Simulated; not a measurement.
# Fe2Pd4TeSe7, a composed functional: a self-consistent calculation at fixed positions

Program: an electronic-structure code (development build), plane waves with its own PAW datasets. The cell is a crystal's, with a point defect. It was generated, and needn't be a real material.

## Input

Lengths are in Å, energies in eV and positions fractional. Keys for the starting density, mixing and convergence are left out.

```yaml
crystal:
  lattice:
    - [0.007221, 4.997414, 4.936394]
    - [4.867698, -0.005822, 4.949437]
    - [4.862465, 5.005224, -0.000589]
  atoms:
    - { symbol: Fe, position: [0.115963, 0.147179, 0.108567] }
    - { symbol: Fe, position: [0.878111, 0.876231, 0.852685] }
    - { symbol: Pd, position: [0.500102, 0.518883, 0.484509] }
    - { symbol: Pd, position: [0.993806, 0.515729, 0.502836] }
    - { symbol: Pd, position: [0.495403, 0.492801, 0.013374] }
    - { symbol: Pd, position: [0.547885, 0.980695, 0.459603] }
    - { symbol: Te, position: [0.256338, 0.244438, 0.260221] }
    - { symbol: Se, position: [0.257708, 0.749945, 0.744469] }
    - { symbol: Se, position: [0.258623, 0.264848, 0.695771] }
    - { symbol: Se, position: [0.749444, 0.25279, 0.757474] }
    - { symbol: Se, position: [0.714903, 0.241967, 0.278934] }
    - { symbol: Se, position: [0.750174, 0.719472, 0.748527] }
    - { symbol: Se, position: [0.255984, 0.742665, 0.230321] }
    - { symbol: Se, position: [0.747124, 0.753013, 0.264631] }
kpoints:
  mp_grid: { grid: [3, 3, 3], shift: [0.5, 0.0, 0.5] }
magnetization:
  spin_polarized: false
scf:
  occupations: { method: fermi_dirac }
  lower_state_search: "off"
hamiltonian:
  pseudopotentials: { kind: paw }
  xc: { exchange: r2scan, correlation: pbe }
basis:
  ecutwfc: 500
```

## Result

- Free energy: -82246.2506 eV per cell, -5874.7322 eV per atom (its zero depends on the PAW datasets)
- Energy extrapolated to zero smearing: -82246.1302 eV per cell
- Valence electrons: 232
- k-points at the start of the run: 14
- Spin: not polarised

Electrons near each atom are the smooth valence density's integral over a sphere (radii in Å: Fe 1.40, Pd 1.40, Te 1.40, Se 1.40). The spheres may overlap, only waves up to 11 Å⁻¹ are summed, and the values aren't ionic charges.

| Atom | Electrons |
|---|---|
| Fe 1 | 16.12 |
| Fe 2 | 16.31 |
| Pd 3 | 17.73 |
| Pd 4 | 18.05 |
| Pd 5 | 17.96 |
| Pd 6 | 18.32 |
| Te 7 | 14.60 |
| Se 8 | 15.38 |
| Se 9 | 15.38 |
| Se 10 | 15.38 |
| Se 11 | 15.68 |
| Se 12 | 15.67 |
| Se 13 | 15.45 |
| Se 14 | 15.84 |

Long-wave Fourier components of the smooth valence density, as its integral over the cell times exp(-iG·r), in electrons:

| h k l | d, Å | Re | Im |
|---|---|---|---|
| 0 1 0 | 5.708 | -15.9 | 3.72 |
| 0 0 1 | 5.700 | -18.7 | -3.77 |
| 1 1 1 | 5.699 | 21.9 | -1.40 |
| 1 0 0 | 5.688 | -15.4 | 5.60 |
| 1 0 1 | 5.004 | 0.84 | 5.16 |
| 1 1 0 | 4.943 | 0.14 | 5.37 |
| 0 1 1 | 4.862 | -0.80 | -4.92 |
| 0 1 -1 | 3.522 | 23.6 | 1.61 |
| 2 1 1 | 3.512 | -26.3 | 2.67 |
| 1 1 2 | 3.488 | -26.6 | -3.74 |
| 1 -1 0 | 3.486 | 24.3 | 4.25 |
| 1 2 1 | 3.470 | -26.8 | 6.65 |
| 1 0 -1 | 3.462 | 23.0 | -14.3 |
| 1 -1 1 | 3.009 | 35.8 | 0.11 |

This state isn't known to be the ground state.
